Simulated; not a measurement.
# Cu2Sb2, PBEsol +U: a self-consistent calculation at fixed positions

Program: an electronic-structure code (development build), plane waves with its own PAW datasets. The cell is a known structure type with other elements put in, at an estimated volume. It was generated, and needn't be a real material.

## Input

Lengths are in Å, energies in eV and positions fractional. Keys for the starting density, mixing and convergence are left out.

```yaml
crystal:
  lattice:
    - [5.35907276, 2.67953638, 2.67953638]
    - [2.67953638, 5.35907276, 2.67953638]
    - [2.67953638, 2.67953638, 5.35907276]
  atoms:
    - { symbol: Cu, position: [0.0, 0.0, 0.0], spin: 2.0 }
    - { symbol: Cu, position: [0.5, 0.5, 0.5], spin: 2.0 }
    - { symbol: Sb, position: [0.25, 0.25, 0.25] }
    - { symbol: Sb, position: [0.75, 0.75, 0.75] }
kpoints:
  mp_grid: { grid: [6, 6, 6], shift: [0.0, 0.0, 0.0] }
magnetization:
  spin_polarized: true
scf:
  occupations: { method: fermi_dirac, width: 0.0837 }
hamiltonian:
  pseudopotentials: { kind: paw }
  xc: pbesol
  hubbard:
    projectors: all-electron-ortho-atomic
    sites: [{ species: Cu, l: d, u_eff: 2.05 }]
basis:
  ecutwfc: 420
```

## Result

- Free energy: -25992.6106 eV per cell, -6498.1527 eV per atom (its zero depends on the PAW datasets)
- Energy extrapolated to zero smearing: -25992.5897 eV per cell
- Valence electrons: 68
- k-points at the start of the run: 32
- Spin: collinear, with every site's spin moment under 0.01 μB

Electrons near each atom are the smooth valence density's integral over a sphere (radii in Å: Cu 1.40, Sb 1.40). The spheres may overlap, only waves up to 11 Å⁻¹ are summed, and the values aren't ionic charges.

| Atom | Electrons |
|---|---|
| Cu 1 | 18.72 |
| Cu 2 | 18.72 |
| Sb 3 | 13.20 |
| Sb 4 | 13.20 |

Long-wave Fourier components of the smooth valence density, as its integral over the cell times exp(-iG·r), in electrons:

| h k l | d, Å | Re | Im |
|---|---|---|---|
| 1 1 0 | 3.094 | 11.4 | 0.00 |
| 2 2 2 | 3.094 | 11.4 | 0.00 |
| 0 1 1 | 3.094 | 11.4 | 0.00 |
| 1 0 1 | 3.094 | 11.4 | 0.00 |
| 1 1 2 | 2.679 | 43.5 | 0.00 |
| 1 2 1 | 2.679 | 43.5 | 0.00 |
| 2 1 1 | 2.679 | 43.5 | 0.00 |
| 0 1 -1 | 1.895 | 32.7 | 0.00 |
| 1 0 -1 | 1.895 | 32.7 | 0.00 |
| 3 3 2 | 1.895 | 32.7 | 0.00 |
| 1 -1 0 | 1.895 | 32.7 | 0.00 |
| 2 3 3 | 1.895 | 32.7 | 0.00 |
| 3 2 3 | 1.895 | 32.7 | 0.00 |
| 0 0 2 | 1.616 | 9.87 | 0.00 |

This state isn't known to be the ground state.
